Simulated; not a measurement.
# Y3F9, PBEsol: a self-consistent calculation at fixed positions

Program: an electronic-structure code (development build), plane waves with its own PAW datasets. The cell is a known structure type with other elements put in, at an estimated volume. It was generated, and needn't be a real material.

## Input

Lengths are in Å, energies in eV and positions fractional. Keys for the starting density, mixing and convergence are left out.

```yaml
crystal:
  lattice:
    - [5.070441, 0.0, 0.0]
    - [-2.535221, 4.391132, 0.0]
    - [0.0, -2.927418, 8.213598]
  atoms:
    - { symbol: "Y", position: [0.14, 0.28, 0.42] }
    - { symbol: "Y", position: [0.86, 0.72, 0.58] }
    - { symbol: "Y", position: [0.0, 0.0, 0.0] }
    - { symbol: F, position: [0.5, 0.0, 0.5] }
    - { symbol: F, position: [0.335, 0.67, 0.005] }
    - { symbol: F, position: [0.665, 0.33, 0.995] }
    - { symbol: F, position: [0.582, 0.664, 0.246] }
    - { symbol: F, position: [0.582, 0.164, 0.246] }
    - { symbol: F, position: [0.082, 0.664, 0.246] }
    - { symbol: F, position: [0.418, 0.336, 0.754] }
    - { symbol: F, position: [0.918, 0.336, 0.754] }
    - { symbol: F, position: [0.418, 0.836, 0.754] }
kpoints:
  mp_grid: { grid: [4, 4, 3], shift: [0.0, 0.5, 0.0] }
magnetization:
  spin_polarized: false
scf:
  occupations: { method: fermi_dirac }
  lower_state_search: "off"
hamiltonian:
  pseudopotentials: { kind: paw }
  xc: pbesol
basis:
  ecutwfc: 420
```

## Result

- Free energy: -18584.6422 eV per cell, -1548.7202 eV per atom (its zero depends on the PAW datasets)
- Energy extrapolated to zero smearing: -18584.5296 eV per cell
- Valence electrons: 96
- k-points at the start of the run: 16
- Spin: not polarised

Electrons near each atom are the smooth valence density's integral over a sphere (radii in Å: Y 1.40, F 0.96). The spheres may overlap, only waves up to 11 Å⁻¹ are summed, and the values aren't ionic charges.

| Atom | Electrons |
|---|---|
| Y 1 | 8.52 |
| Y 2 | 8.52 |
| Y 3 | 8.28 |
| F 4 | 6.57 |
| F 5 | 6.53 |
| F 6 | 6.53 |
| F 7 | 6.53 |
| F 8 | 6.53 |
| F 9 | 6.53 |
| F 10 | 6.53 |
| F 11 | 6.53 |
| F 12 | 6.53 |

Long-wave Fourier components of the smooth valence density, as its integral over the cell times exp(-iG·r), in electrons:

| h k l | d, Å | Re | Im |
|---|---|---|---|
| 0 0 1 | 8.214 | 0.84 | 0.00 |
| 0 1 -1 | 4.323 | -8.11 | 0.00 |
| 1 0 0 | 4.323 | -8.10 | 0.00 |
| 1 -1 0 | 4.323 | -8.10 | 0.00 |
| 0 1 0 | 4.136 | -2.17 | 0.00 |
| 1 -1 1 | 4.136 | -2.17 | 0.00 |
| 1 0 -1 | 4.136 | -2.17 | 0.00 |
| 0 0 2 | 4.107 | -4.74 | 0.00 |
| 1 0 -2 | 3.279 | 0.86 | 0.00 |
| 0 1 1 | 3.279 | 0.86 | 0.00 |
| 1 -1 2 | 3.279 | 0.86 | 0.00 |
| 0 1 -3 | 2.747 | 12.2 | 0.00 |
| 1 -1 -2 | 2.747 | 12.2 | 0.00 |
| 1 0 2 | 2.747 | 12.2 | 0.00 |

This state isn't known to be the ground state.
